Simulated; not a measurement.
# F6SrRb2Bi, r2SCAN: a self-consistent calculation at fixed positions

Program: an electronic-structure code (development build), plane waves with its own PAW datasets. The cell is a known structure type with other elements put in, at an estimated volume. It was generated, and needn't be a real material.

## Input

Lengths are in Å, energies in eV and positions fractional. Keys for the starting density, mixing and convergence are left out.

```yaml
crystal:
  lattice:
    - [0.0, 4.643826, 4.643826]
    - [4.643826, 0.0, 4.643826]
    - [4.643826, 4.643826, 0.0]
  atoms:
    - { symbol: F, position: [0.765, 0.235, 0.235] }
    - { symbol: F, position: [0.235, 0.765, 0.235] }
    - { symbol: F, position: [0.235, 0.765, 0.765] }
    - { symbol: F, position: [0.765, 0.235, 0.765] }
    - { symbol: F, position: [0.235, 0.235, 0.765] }
    - { symbol: F, position: [0.765, 0.765, 0.235] }
    - { symbol: Sr, position: [0.5, 0.5, 0.5] }
    - { symbol: Rb, position: [0.25, 0.25, 0.25] }
    - { symbol: Rb, position: [0.75, 0.75, 0.75] }
    - { symbol: Bi, position: [0.0, 0.0, 0.0] }
kpoints:
  mp_grid: { grid: [4, 4, 4], shift: [0.0, 0.0, 0.0] }
magnetization:
  spin_polarized: false
scf:
  occupations: { method: gaussian, width: 0.0934 }
  lower_state_search: "off"
hamiltonian:
  pseudopotentials: { kind: paw }
  xc: r2scan
basis:
  ecutwfc: 500
```

## Result

- Free energy: -27390.6210 eV per cell, -2739.0621 eV per atom (its zero depends on the PAW datasets)
- Energy extrapolated to zero smearing: -27390.6151 eV per cell
- Valence electrons: 85
- k-points at the start of the run: 8
- Spin: not polarised

Electrons near each atom are the smooth valence density's integral over a sphere (radii in Å: F 0.96, Sr 1.40, Rb 1.40, Bi 1.40). The spheres may overlap, only waves up to 11 Å⁻¹ are summed, and the values aren't ionic charges.

| Atom | Electrons |
|---|---|
| F 1 | 6.75 |
| F 2 | 6.75 |
| F 3 | 6.75 |
| F 4 | 6.75 |
| F 5 | 6.75 |
| F 6 | 6.75 |
| Sr 7 | 8.04 |
| Rb 8 | 7.45 |
| Rb 9 | 7.45 |
| Bi 10 | 12.85 |

Long-wave Fourier components of the smooth valence density, as its integral over the cell times exp(-iG·r), in electrons:

| h k l | d, Å | Re | Im |
|---|---|---|---|
| 0 0 1 | 5.362 | 8.04 | 0.00 |
| 0 1 0 | 5.362 | 8.04 | 0.00 |
| 1 0 0 | 5.362 | 8.04 | 0.00 |
| 1 1 1 | 5.362 | 8.04 | 0.00 |
| 0 1 1 | 4.644 | 18.4 | 0.00 |
| 1 0 1 | 4.644 | 18.4 | 0.00 |
| 1 1 0 | 4.644 | 18.4 | 0.00 |
| 1 2 1 | 3.284 | 11.7 | 0.00 |
| 2 1 1 | 3.284 | 11.7 | 0.00 |
| 0 1 -1 | 3.284 | 11.7 | 0.00 |
| 1 0 -1 | 3.284 | 11.7 | 0.00 |
| 1 1 2 | 3.284 | 11.7 | 0.00 |
| 1 -1 0 | 3.284 | 11.7 | 0.00 |
| 0 1 2 | 2.800 | 2.06 | 0.00 |

This state isn't known to be the ground state.
